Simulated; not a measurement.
# Ti4S4, a composed functional: a self-consistent calculation at fixed positions

Program: an electronic-structure code (development build), plane waves with its own PAW datasets. The cell is a known structure type with other elements put in, at an estimated volume. It was generated, and needn't be a real material.

## Input

Lengths are in Å, energies in eV and positions fractional. Keys for the starting density, mixing and convergence are left out.

```yaml
crystal:
  lattice:
    - [6.15458, 0.0, 0.0]
    - [0.0, 3.327778, 0.0]
    - [0.0, 0.0, 5.925997]
  atoms:
    - { symbol: Ti, position: [0.01, 0.25, 0.81] }
    - { symbol: Ti, position: [0.49, 0.75, 0.31] }
    - { symbol: Ti, position: [0.51, 0.25, 0.69] }
    - { symbol: Ti, position: [0.99, 0.75, 0.19] }
    - { symbol: S, position: [0.22, 0.25, 0.42] }
    - { symbol: S, position: [0.28, 0.75, 0.92] }
    - { symbol: S, position: [0.72, 0.25, 0.08] }
    - { symbol: S, position: [0.78, 0.75, 0.58] }
kpoints:
  mp_grid: { grid: [3, 5, 3], shift: [0.0, 0.5, 0.0] }
magnetization:
  spin_polarized: false
scf:
  occupations: { method: fermi_dirac }
  lower_state_search: "off"
hamiltonian:
  pseudopotentials: { kind: paw }
  xc: { exchange: { pbe: 0.62, rpbe: 0.38 }, correlation: lda }
basis:
  ecutwfc: 420
```

## Result

- Free energy: -13787.8089 eV per cell, -1723.4761 eV per atom (its zero depends on the PAW datasets)
- Energy extrapolated to zero smearing: -13787.7372 eV per cell
- Valence electrons: 72
- k-points at the start of the run: 12
- Spin: not polarised

Electrons near each atom are the smooth valence density's integral over a sphere (radii in Å: Ti 1.40, S 1.32). The spheres may overlap, only waves up to 11 Å⁻¹ are summed, and the values aren't ionic charges.

| Atom | Electrons |
|---|---|
| Ti 1 | 11.18 |
| Ti 2 | 11.18 |
| Ti 3 | 11.18 |
| Ti 4 | 11.18 |
| S 5 | 5.67 |
| S 6 | 5.67 |
| S 7 | 5.67 |
| S 8 | 5.67 |

Long-wave Fourier components of the smooth valence density, as the integral over the cell of the density times exp(-iG·r), in electrons:

| h k l | d, Å | Re | Im |
|---|---|---|---|
| 1 0 1 | 4.269 | 11.0 | 0.00 |
| 1 0 -1 | 4.269 | 11.0 | 0.00 |
| 2 0 0 | 3.077 | 19.3 | 0.00 |
| 0 0 2 | 2.963 | -15.3 | 0.00 |
| 0 1 1 | 2.902 | 21.8 | 0.00 |
| 0 1 -1 | 2.902 | -21.8 | 0.00 |
| 2 0 1 | 2.731 | 1.57 | 0.00 |
| 2 0 -1 | 2.731 | -1.57 | 0.00 |
| 1 0 2 | 2.670 | 8.28 | 0.00 |
| 1 0 -2 | 2.670 | -8.28 | 0.00 |
| 1 1 1 | 2.624 | 6.52 | 0.00 |
| 1 1 -1 | 2.624 | 6.52 | 0.00 |
| 1 -1 1 | 2.624 | -6.52 | 0.00 |
| 1 -1 -1 | 2.624 | -6.52 | 0.00 |

This state isn't known to be the ground state.
